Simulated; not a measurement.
# Bi3Cd2ISe4, PBE: a self-consistent calculation at fixed positions

Program: an electronic-structure code (development build), plane waves with its own PAW datasets. The cell is a crystal's, with a point defect. It was generated, and needn't be a real material.

## Input

Lengths are in Å, energies in eV and positions fractional. Keys for the starting density, mixing and convergence are left out.

```yaml
crystal:
  lattice:
    - [0.041155, 4.340963, 0.044674]
    - [6.692224, -2.103432, -0.037153]
    - [0.175986, -0.107076, -10.295947]
  atoms:
    - { symbol: Bi, position: [0.295162, 0.575185, 0.323297] }
    - { symbol: Bi, position: [0.708769, 0.431381, 0.686424] }
    - { symbol: Cd, position: [0.033762, 0.021361, 0.485589] }
    - { symbol: Cd, position: [0.998225, 0.984085, 0.015168] }
    - { symbol: Bi, position: [0.381885, 0.730377, 0.920296] }
    - { symbol: I, position: [0.633743, 0.277067, 0.056348] }
    - { symbol: Se, position: [0.900323, 0.843757, 0.277011] }
    - { symbol: Se, position: [0.081676, 0.165251, 0.729252] }
    - { symbol: Se, position: [0.32565, 0.72004, 0.570986] }
    - { symbol: Se, position: [0.624152, 0.302792, 0.432225] }
kpoints:
  mp_grid: { grid: [4, 3, 2], shift: [0.0, 0.5, 0.0] }
magnetization:
  spin_polarized: false
scf:
  occupations: { method: fermi_dirac }
  lower_state_search: "off"
hamiltonian:
  pseudopotentials: { kind: paw }
  xc: pbe
basis:
  ecutwfc: 420
```

## Result

- Free energy: -83090.1768 eV per cell, -8309.0177 eV per atom (its zero depends on the PAW datasets)
- Energy extrapolated to zero smearing: -83090.1189 eV per cell
- Valence electrons: 166
- k-points at the start of the run: 14
- Spin: not polarised

Electrons near each atom are the smooth valence density's integral over a sphere (radii in Å: Bi 1.40, Cd 1.40, I 1.40, Se 1.40). The spheres may overlap, only waves up to 11 Å⁻¹ are summed, and the values aren't ionic charges.

| Atom | Electrons |
|---|---|
| Bi 1 | 12.67 |
| Bi 2 | 12.65 |
| Cd 3 | 18.71 |
| Cd 4 | 18.68 |
| Bi 5 | 12.71 |
| I 6 | 15.06 |
| Se 7 | 15.06 |
| Se 8 | 14.95 |
| Se 9 | 14.94 |
| Se 10 | 14.99 |

Long-wave Fourier components of the smooth valence density, as its integral over the cell times exp(-iG·r), in electrons:

| h k l | d, Å | Re | Im |
|---|---|---|---|
| 0 0 1 | 10.294 | -16.8 | -1.67 |
| 0 1 0 | 6.711 | 17.0 | -2.10 |
| 0 1 1 | 5.673 | 20.9 | -3.34 |
| 0 1 -1 | 5.572 | -1.13 | 3.56 |
| 0 0 2 | 5.147 | 26.9 | 2.20 |
| 1 0 0 | 4.153 | 16.5 | -1.79 |
| 0 1 2 | 4.123 | 13.2 | -4.72 |
| 1 -1 0 | 4.105 | 21.6 | -5.87 |
| 0 1 -2 | 4.046 | 33.2 | -2.66 |
| 1 0 -1 | 3.870 | -12.0 | 9.50 |
| 1 -1 -1 | 3.848 | 8.21 | 6.26 |
| 1 0 1 | 3.833 | 9.39 | 6.84 |
| 1 -1 1 | 3.780 | -8.58 | -4.96 |
| 0 0 3 | 3.431 | 27.2 | -10.8 |

This state isn't known to be the ground state.
